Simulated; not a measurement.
# O5Mn2Ga2, a composed functional +U: a self-consistent calculation at fixed positions

Program: an electronic-structure code (development build), plane waves with its own PAW datasets. The cell is a crystal's, with a point defect. It was generated, and needn't be a real material.

## Input

Lengths are in Å, energies in eV and positions fractional. Keys for the starting density, mixing and convergence are left out.

```yaml
crystal:
  lattice:
    - [2.300122, 4.034862, 0.081409]
    - [-2.351471, 4.064509, 0.073926]
    - [0.024191, -2.615, 4.401005]
  atoms:
    - { symbol: O, position: [0.576049, 0.942734, 0.718811] }
    - { symbol: O, position: [0.211943, 0.561379, 0.724489] }
    - { symbol: O, position: [0.452898, 0.053604, 0.289217] }
    - { symbol: O, position: [0.808876, 0.422804, 0.266509] }
    - { symbol: O, position: [0.052905, 0.783657, 0.27263] }
    - { symbol: Mn, position: [0.359824, 0.356735, 0.075686] }
    - { symbol: Mn, position: [0.645954, 0.644343, 0.926253] }
    - { symbol: Ga, position: [0.136918, 0.151751, 0.469] }
    - { symbol: Ga, position: [0.837491, 0.862348, 0.543868] }
kpoints:
  mp_grid: { grid: [5, 5, 4], shift: [0.5, 0.5, 0.5] }
magnetization:
  spin_polarized: false
scf:
  occupations: { method: cold, width: 0.0726 }
  lower_state_search: "off"
hamiltonian:
  pseudopotentials: { kind: paw }
  xc: { exchange: { slater: 0.88, rpbe: 0.12 }, correlation: pbe }
  hubbard:
    projectors: all-electron-ortho-atomic
    sites: [{ species: Mn, l: d, u_eff: 5.02 }]
basis:
  ecutwfc: 420
```

## Result

- Free energy: -17761.0186 eV per cell, -1973.4465 eV per atom (its zero depends on the PAW datasets)
- Energy extrapolated to zero smearing: -17761.0186 eV per cell
- Valence electrons: 86
- k-points at the start of the run: 50
- Spin: not polarised

Electrons near each atom are the smooth valence density's integral over a sphere (radii in Å: O 0.95, Mn 1.40, Ga 1.40). The spheres may overlap, only waves up to 11 Å⁻¹ are summed, and the values aren't ionic charges.

| Atom | Electrons |
|---|---|
| O 1 | 5.94 |
| O 2 | 5.79 |
| O 3 | 5.86 |
| O 4 | 5.83 |
| O 5 | 5.84 |
| Mn 6 | 14.98 |
| Mn 7 | 14.91 |
| Ga 8 | 14.67 |
| Ga 9 | 14.99 |

Eigenvalues of the Hubbard occupation matrices (for one spin):

- Mn 6 3d: 0.16 0.24 0.35 0.97 0.98
- Mn 7 3d: 0.11 0.19 0.58 0.94 0.97

Long-wave Fourier components of the smooth valence density, as its integral over the cell times exp(-iG·r), in electrons:

| h k l | d, Å | Re | Im |
|---|---|---|---|
| 0 0 1 | 4.450 | -3.01 | -4.47 |
| 0 1 0 | 3.898 | -0.66 | 4.10 |
| 1 0 0 | 3.865 | -4.11 | 0.27 |
| 1 1 -1 | 3.833 | 2.52 | 2.35 |
| 1 1 0 | 3.521 | -16.4 | 4.73 |
| 0 1 -1 | 3.442 | -10.8 | 0.49 |
| 1 0 -1 | 3.405 | -14.7 | 4.48 |
| 0 1 1 | 2.598 | -32.9 | -0.29 |
| 1 0 1 | 2.594 | -25.5 | -3.66 |
| 1 1 -2 | 2.528 | -25.2 | -4.92 |
| 1 2 -1 | 2.347 | 24.4 | -2.77 |
| 1 -1 0 | 2.326 | 21.8 | -0.69 |
| 2 1 -1 | 2.321 | 25.5 | 4.89 |
| 1 1 1 | 2.269 | 1.68 | -2.72 |

This state isn't known to be the ground state.
